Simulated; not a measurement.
# O8Cu2Cr4, BLYP +U: a self-consistent calculation at fixed positions

Program: an electronic-structure code (development build), plane waves with its own PAW datasets. The cell matches entry 2310653 of the Crystallography Open Database, at 0.983 times its volume per atom.

## Input

Lengths are in Å, energies in eV and positions fractional. Keys for the starting density, mixing and convergence are left out.

```yaml
crystal:
  lattice:
    - [-3.00277693, 3.00277693, 3.86781531]
    - [3.00277693, -3.00277693, 3.86781531]
    - [3.00277693, 3.00277693, -3.86781531]
  atoms:
    - { symbol: O, position: [0.148, 0.4, 0.308] }
    - { symbol: O, position: [0.6, 0.908, 0.748] }
    - { symbol: O, position: [0.092, 0.84, 0.692] }
    - { symbol: O, position: [0.16, 0.852, 0.252] }
    - { symbol: O, position: [0.602, 0.41, 0.752] }
    - { symbol: O, position: [0.15, 0.398, 0.808] }
    - { symbol: O, position: [0.658, 0.85, 0.248] }
    - { symbol: O, position: [0.59, 0.342, 0.192] }
    - { symbol: Cu, position: [0.0, 0.0, 0.0] }
    - { symbol: Cu, position: [0.75, 0.25, 0.5] }
    - { symbol: Cr, position: [0.375, 0.65, 0.775] }
    - { symbol: Cr, position: [0.35, 0.125, 0.725] }
    - { symbol: Cr, position: [0.875, 0.6, 0.225] }
    - { symbol: Cr, position: [0.4, 0.625, 0.275] }
kpoints:
  mp_grid: { grid: [4, 4, 4], shift: [0.5, 0.5, 0.5] }
magnetization:
  spin_polarized: false
scf:
  occupations: { method: fermi_dirac }
  lower_state_search: "off"
hamiltonian:
  pseudopotentials: { kind: paw }
  xc: blyp
  hubbard:
    projectors: all-electron-ortho-atomic
    sites:
      - { species: Cr, l: d, u_eff: 5.56 }
      - { species: Cu, l: d, u_eff: 4.67 }
basis:
  ecutwfc: 420
```

## Result

- Free energy: -31338.1885 eV per cell, -2238.4420 eV per atom (its zero depends on the PAW datasets)
- Energy extrapolated to zero smearing: -31338.0489 eV per cell
- Valence electrons: 142
- k-points at the start of the run: 11
- Spin: not polarised

Electrons near each atom are the smooth valence density's integral over a sphere (radii in Å: O 0.95, Cu 1.40, Cr 1.40). The spheres may overlap, only waves up to 11 Å⁻¹ are summed, and the values aren't ionic charges.

| Atom | Electrons |
|---|---|
| O 1 | 5.75 |
| O 2 | 5.75 |
| O 3 | 5.75 |
| O 4 | 5.75 |
| O 5 | 5.75 |
| O 6 | 5.75 |
| O 7 | 5.75 |
| O 8 | 5.75 |
| Cu 9 | 19.27 |
| Cu 10 | 19.27 |
| Cr 11 | 14.02 |
| Cr 12 | 14.02 |
| Cr 13 | 14.02 |
| Cr 14 | 14.02 |

Eigenvalues of the Hubbard occupation matrices (for one spin):

- Cu 9 3d: 0.90 0.98 0.98 0.99 0.99
- Cu 10 3d: 0.90 0.98 0.98 0.99 0.99
- Cr 11 3d: 0.12 0.23 0.30 0.58 0.97
- Cr 12 3d: 0.12 0.23 0.30 0.58 0.97
- Cr 13 3d: 0.12 0.23 0.30 0.58 0.97
- Cr 14 3d: 0.12 0.23 0.30 0.58 0.97

Long-wave Fourier components of the smooth valence density, as its integral over the cell times exp(-iG·r), in electrons:

| h k l | d, Å | Re | Im |
|---|---|---|---|
| 0 1 0 | 4.744 | -1.60 | 1.60 |
| 0 1 -1 | 4.744 | -1.60 | -1.60 |
| 1 0 0 | 4.744 | -1.60 | -1.60 |
| 1 0 -1 | 4.744 | -1.60 | 1.60 |
| 1 -1 -1 | 3.003 | 28.5 | 0.00 |
| 1 -1 1 | 3.003 | 28.5 | 0.00 |
| 0 2 -1 | 2.860 | 28.4 | -0.42 |
| 1 1 0 | 2.860 | 28.4 | 0.42 |
| 1 1 -2 | 2.860 | 28.4 | 0.42 |
| 2 0 -1 | 2.860 | 28.4 | -0.42 |
| 2 -1 -1 | 2.537 | 25.3 | 19.8 |
| 0 1 1 | 2.537 | 19.8 | 25.3 |
| 0 1 -2 | 2.537 | 25.3 | -19.8 |
| 1 0 -2 | 2.537 | 19.8 | 25.3 |

A later search on this cell and these settings reached a lower state, so the state above isn't the ground state.
